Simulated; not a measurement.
# Zr4Ge3Te16, a composed functional: a self-consistent calculation at fixed positions

Program: an electronic-structure code (development build), plane waves with its own PAW datasets. The cell is a crystal's, with a point defect. It was generated, and needn't be a real material.

## Input

Lengths are in Å, energies in eV and positions fractional. Keys for the starting density, mixing and convergence are left out.

```yaml
crystal:
  lattice:
    - [8.056627, -0.00677, 0.011562]
    - [2.020932, -8.017414, -0.018065]
    - [-0.015974, -0.02893, -11.033111]
  atoms:
    - { symbol: Zr, position: [0.125478, 0.281384, 0.192603] }
    - { symbol: Zr, position: [0.714629, 0.277003, 0.235691] }
    - { symbol: Zr, position: [0.301616, 0.734119, 0.715788] }
    - { symbol: Zr, position: [0.821031, 0.716711, 0.718158] }
    - { symbol: Ge, position: [0.115912, 0.525209, 0.032656] }
    - { symbol: Ge, position: [0.594666, 0.577401, 0.015125] }
    - { symbol: Ge, position: [0.865324, 0.433847, 0.512192] }
    - { symbol: Te, position: [0.538228, 0.006867, 0.244714] }
    - { symbol: Te, position: [0.949291, 0.03342, 0.258636] }
    - { symbol: Te, position: [0.982887, 0.968531, 0.742166] }
    - { symbol: Te, position: [0.499613, 0.95834, 0.770543] }
    - { symbol: Te, position: [0.451955, 0.204716, 0.054112] }
    - { symbol: Te, position: [0.931316, 0.130138, 0.076472] }
    - { symbol: Te, position: [0.055879, 0.811231, 0.546816] }
    - { symbol: Te, position: [0.564532, 0.744592, 0.552195] }
    - { symbol: Te, position: [0.357351, 0.576037, 0.30653] }
    - { symbol: Te, position: [0.851965, 0.515925, 0.28686] }
    - { symbol: Te, position: [0.186514, 0.386818, 0.822695] }
    - { symbol: Te, position: [0.653416, 0.421569, 0.798454] }
    - { symbol: Te, position: [0.220291, 0.226446, 0.485505] }
    - { symbol: Te, position: [0.666867, 0.297026, 0.486982] }
    - { symbol: Te, position: [0.285129, 0.805233, 0.966747] }
    - { symbol: Te, position: [0.771538, 0.783596, 0.995708] }
kpoints:
  mp_grid: { grid: [3, 3, 2], shift: [0.0, 0.5, 0.0] }
magnetization:
  spin_polarized: false
scf:
  occupations: { method: gaussian, width: 0.0145 }
  lower_state_search: "off"
hamiltonian:
  pseudopotentials: { kind: paw }
  xc: { exchange: { slater: 0.71, rpbe: 0.29 }, correlation: lyp }
basis:
  ecutwfc: 420
```

## Result

- Free energy: -138195.2425 eV per cell, -6008.4888 eV per atom (its zero depends on the PAW datasets)
- Energy extrapolated to zero smearing: -138195.2416 eV per cell
- Valence electrons: 346
- k-points at the start of the run: 10
- Spin: not polarised

Electrons near each atom are the smooth valence density's integral over a sphere (radii in Å: Zr 1.40, Ge 1.40, Te 1.40). The spheres may overlap, only waves up to 11 Å⁻¹ are summed, and the values aren't ionic charges.

| Atom | Electrons |
|---|---|
| Zr 1 | 10.19 |
| Zr 2 | 10.57 |
| Zr 3 | 10.11 |
| Zr 4 | 10.05 |
| Ge 5 | 12.74 |
| Ge 6 | 12.83 |
| Ge 7 | 13.20 |
| Te 8 | 14.11 |
| Te 9 | 14.83 |
| Te 10 | 14.31 |
| Te 11 | 14.12 |
| Te 12 | 14.14 |
| Te 13 | 14.85 |
| Te 14 | 14.30 |
| Te 15 | 14.19 |
| Te 16 | 13.93 |
| Te 17 | 14.37 |
| Te 18 | 14.06 |
| Te 19 | 14.05 |
| Te 20 | 13.94 |
| Te 21 | 14.37 |
| Te 22 | 14.10 |
| Te 23 | 14.16 |

Long-wave Fourier components of the smooth valence density, as its integral over the cell times exp(-iG·r), in electrons:

| h k l | d, Å | Re | Im |
|---|---|---|---|
| 0 0 1 | 11.033 | 15.5 | -5.63 |
| 0 1 0 | 8.016 | -12.9 | 0.60 |
| 1 0 0 | 7.811 | 4.20 | 20.1 |
| 0 1 1 | 6.501 | -42.7 | 6.42 |
| 0 1 -1 | 6.469 | 52.7 | -0.64 |
| 1 1 0 | 6.439 | 7.88 | -17.6 |
| 1 0 -1 | 6.387 | -20.7 | -2.51 |
| 1 0 1 | 6.363 | 3.88 | -18.3 |
| 1 1 1 | 5.563 | -7.79 | 12.1 |
| 1 1 -1 | 5.559 | -11.0 | 20.3 |
| 0 0 2 | 5.516 | -0.71 | -13.0 |
| 1 -1 0 | 5.013 | 0.95 | 3.24 |
| 1 -1 -1 | 4.574 | -8.34 | 9.49 |
| 0 1 2 | 4.556 | -20.3 | -15.8 |

This state isn't known to be the ground state.
